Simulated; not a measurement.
# Ca2In4P4, r2SCAN: a self-consistent calculation at fixed positions

Program: an electronic-structure code (development build), plane waves with its own PAW datasets. The cell matches entry 2017323 of the Crystallography Open Database, at 0.979 times its volume per atom.

## Input

Lengths are in Å, energies in eV and positions fractional. Keys for the starting density, mixing and convergence are left out.

```yaml
crystal:
  lattice:
    - [1.996973, 3.458854, 0.0]
    - [-1.996973, 3.458854, 0.0]
    - [0.0, 0.0, 17.286574]
  atoms:
    - { symbol: Ca, position: [0.0, 0.0, 0.5] }
    - { symbol: Ca, position: [0.0, 0.0, 0.0] }
    - { symbol: In, position: [0.6667, 0.6666, 0.32934] }
    - { symbol: In, position: [0.3334, 0.3333, 0.82934] }
    - { symbol: In, position: [0.6667, 0.6666, 0.17066] }
    - { symbol: In, position: [0.3333, 0.3333, 0.67066] }
    - { symbol: P, position: [0.3333, 0.3334, 0.39679] }
    - { symbol: P, position: [0.6666, 0.6667, 0.89679] }
    - { symbol: P, position: [0.3333, 0.3334, 0.10321] }
    - { symbol: P, position: [0.6667, 0.6667, 0.60321] }
kpoints:
  mp_grid: { grid: [5, 5, 1], shift: [0.0, 0.0, 0.5] }
magnetization:
  spin_polarized: false
scf:
  occupations: { method: fermi_dirac }
  lower_state_search: "off"
hamiltonian:
  pseudopotentials: { kind: paw }
  xc: r2scan
basis:
  ecutwfc: 500
```

## Result

- Free energy: -29134.9635 eV per cell, -2913.4964 eV per atom (its zero depends on the PAW datasets)
- Energy extrapolated to zero smearing: -29134.9635 eV per cell
- Valence electrons: 92
- k-points at the start of the run: 9
- Spin: not polarised

Electrons near each atom are the smooth valence density's integral over a sphere (radii in Å: Ca 1.40, In 1.40, P 1.39). The spheres may overlap, only waves up to 11 Å⁻¹ are summed, and the values aren't ionic charges.

| Atom | Electrons |
|---|---|
| Ca 1 | 8.46 |
| Ca 2 | 8.46 |
| In 3 | 11.54 |
| In 4 | 11.54 |
| In 5 | 11.54 |
| In 6 | 11.54 |
| P 7 | 4.64 |
| P 8 | 4.64 |
| P 9 | 4.64 |
| P 10 | 4.64 |

Long-wave Fourier components of the smooth valence density, as its integral over the cell times exp(-iG·r), in electrons:

| h k l | d, Å | Re | Im |
|---|---|---|---|
| 0 0 2 | 8.643 | -3.06 | 0.00 |
| 0 0 4 | 4.322 | -12.1 | 0.00 |
| 0 1 0 | 3.459 | -9.46 | 0.00 |
| 1 1 0 | 3.459 | -9.45 | 0.00 |
| 1 0 0 | 3.459 | -9.45 | 0.00 |
| 0 1 1 | 3.392 | 20.5 | 0.01 |
| 0 1 -1 | 3.392 | -20.5 | -0.01 |
| 1 1 1 | 3.392 | -20.5 | 0.00 |
| 1 1 -1 | 3.392 | 20.5 | 0.01 |
| 1 0 1 | 3.392 | 20.5 | 0.00 |
| 1 0 -1 | 3.392 | -20.5 | 0.01 |
| 0 1 2 | 3.211 | 19.4 | 0.00 |
| 0 1 -2 | 3.211 | 19.4 | 0.00 |
| 1 1 2 | 3.211 | 19.4 | 0.01 |

This state isn't known to be the ground state.
